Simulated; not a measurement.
# Ag2Ge2Ca, r2SCAN with spin-orbit coupling: a self-consistent calculation at fixed positions

Program: an electronic-structure code (development build), plane waves with its own PAW datasets. The cell is strained, with displaced atoms. It was generated, and needn't be a real material.

## Input

Lengths are in Å, energies in eV and positions fractional. Keys for the starting density, mixing and convergence are left out.

```yaml
crystal:
  lattice:
    - [0.003873, 4.270286, 0.000968]
    - [4.229808, 0.003873, 0.018463]
    - [2.093538, 2.135858, -5.284337]
  atoms:
    - { symbol: Ag, position: [0.749009, 0.270867, 0.502672] }
    - { symbol: Ag, position: [0.245145, 0.750492, 0.487455] }
    - { symbol: Ge, position: [0.382541, 0.390305, 0.208287] }
    - { symbol: Ge, position: [0.606407, 0.610355, 0.783658] }
    - { symbol: Ca, position: [0.024809, 0.995462, 0.005449] }
kpoints:
  mp_grid: { grid: [5, 5, 4], shift: [0.5, 0.0, 0.5] }
magnetization:
  noncollinear: true
  spin_orbit: true
scf:
  occupations: { method: methfessel_paxton, width: 0.1003 }
hamiltonian:
  pseudopotentials: { kind: paw_fr }
  xc: r2scan
basis:
  ecutwfc: 500
```

## Result

- Free energy: -25615.2826 eV per cell, -5123.0565 eV per atom (its zero depends on the PAW datasets)
- Energy extrapolated to zero smearing: -25615.2827 eV per cell
- Valence electrons: 76
- k-points at the start of the run: 50
- Spin: spinor wavefunctions, with every site's spin moment under 0.01 μB

Electrons near each atom are the smooth valence density's integral over a sphere (radii in Å: Ag 1.40, Ge 1.40, Ca 1.40). The spheres may overlap, only waves up to 11 Å⁻¹ are summed, and the values aren't ionic charges.

| Atom | Electrons |
|---|---|
| Ag 1 | 18.30 |
| Ag 2 | 18.31 |
| Ge 3 | 13.29 |
| Ge 4 | 13.27 |
| Ca 5 | 8.44 |

Long-wave Fourier components of the smooth valence density, as its integral over the cell times exp(-iG·r), in electrons:

| h k l | d, Å | Re | Im |
|---|---|---|---|
| 0 0 1 | 5.294 | -19.2 | -1.15 |
| 1 0 0 | 3.961 | -9.87 | -1.66 |
| 1 0 1 | 3.960 | -13.0 | -2.47 |
| 0 1 0 | 3.940 | -12.2 | 0.36 |
| 0 1 1 | 3.916 | -7.67 | -0.57 |
| 1 1 1 | 3.008 | -0.32 | 0.67 |
| 1 -1 0 | 3.002 | -0.33 | -2.48 |
| 0 1 -1 | 2.722 | 13.5 | 0.07 |
| 1 0 -1 | 2.721 | 14.1 | -0.56 |
| 1 0 2 | 2.720 | 14.5 | -0.34 |
| 0 1 2 | 2.698 | 8.50 | 0.16 |
| 0 0 2 | 2.647 | 11.7 | 0.25 |
| 1 1 0 | 2.623 | 30.6 | -1.63 |
| 1 -1 1 | 2.618 | 31.6 | 1.84 |

This state isn't known to be the ground state.
